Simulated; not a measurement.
# Pt5Ce, a composed functional: a self-consistent calculation at fixed positions

Program: an electronic-structure code (development build), plane waves with its own PAW datasets. The cell is strained, with displaced atoms. It was generated, and needn't be a real material.

## Input

Lengths are in Å, energies in eV and positions fractional. Keys for the starting density, mixing and convergence are left out.

```yaml
crystal:
  lattice:
    - [5.206633, 0.017986, 0.02476]
    - [-2.58774, 4.477105, 0.012374]
    - [0.020209, 0.02333, 4.219212]
  atoms:
    - { symbol: Pt, position: [0.478992, 0.988627, 0.635638] }
    - { symbol: Pt, position: [0.437871, 0.442757, 0.498979] }
    - { symbol: Pt, position: [0.014764, 0.494108, 0.563022] }
    - { symbol: Ce, position: [0.987281, 0.984323, 0.992652] }
    - { symbol: Pt, position: [0.310779, 0.633566, 0.971406] }
    - { symbol: Pt, position: [0.621672, 0.341827, 0.003818] }
kpoints:
  mp_grid: { grid: [2, 2, 3], shift: [0, 0, 0] }
magnetization:
  spin_polarized: false
scf:
  occupations: { method: fermi_dirac, width: 0.0179 }
hamiltonian:
  pseudopotentials: { kind: paw }
  xc:
    exchange: pbe
    correlation: pbe
    exx: { coeff: 0.374, omega: 0.253 }
basis:
  ecutwfc: 420
```

## Result

The hybrid ran on the mesh above. Its free energy and density were then corrected to a 4×4×4 mesh, by adding the change that a PBE run showed between the two meshes.

- Free energy: -69208.6408 eV per cell, -11534.7735 eV per atom (its zero depends on the PAW datasets)
- Valence electrons: 102
- k-points at the start of the run: 8
- Spin: not polarised

Electrons near each atom are the smooth valence density's integral over a sphere (radii in Å: Pt 1.40, Ce 1.40). The spheres may overlap, only waves up to 11 Å⁻¹ are summed, and the values aren't ionic charges.

| Atom | Electrons |
|---|---|
| Pt 1 | 18.11 |
| Pt 2 | 17.73 |
| Pt 3 | 17.79 |
| Ce 4 | 9.26 |
| Pt 5 | 18.22 |
| Pt 6 | 17.75 |

Long-wave Fourier components of the smooth valence density, as its integral over the cell times exp(-iG·r), in electrons:

| h k l | d, Å | Re | Im |
|---|---|---|---|
| 1 0 0 | 4.516 | -21.3 | -11.4 |
| 1 -1 0 | 4.490 | -15.6 | 0.03 |
| 0 1 0 | 4.486 | -23.2 | -5.16 |
| 0 0 1 | 4.219 | -1.20 | 18.1 |
| 1 0 1 | 3.104 | 3.31 | -0.19 |
| 0 1 1 | 3.090 | 2.36 | 6.25 |
| 1 -1 1 | 3.079 | 1.96 | -15.7 |
| 1 -1 -1 | 3.070 | 6.12 | 10.8 |
| 1 0 -1 | 3.062 | -3.71 | 8.29 |
| 0 1 -1 | 3.057 | 6.67 | -0.17 |
| 2 -1 0 | 2.603 | 11.6 | 6.34 |
| 1 1 0 | 2.601 | 9.19 | 10.8 |
| 1 -2 0 | 2.586 | 11.6 | 2.24 |
| 2 0 0 | 2.258 | 17.4 | 3.94 |

This state isn't known to be the ground state.
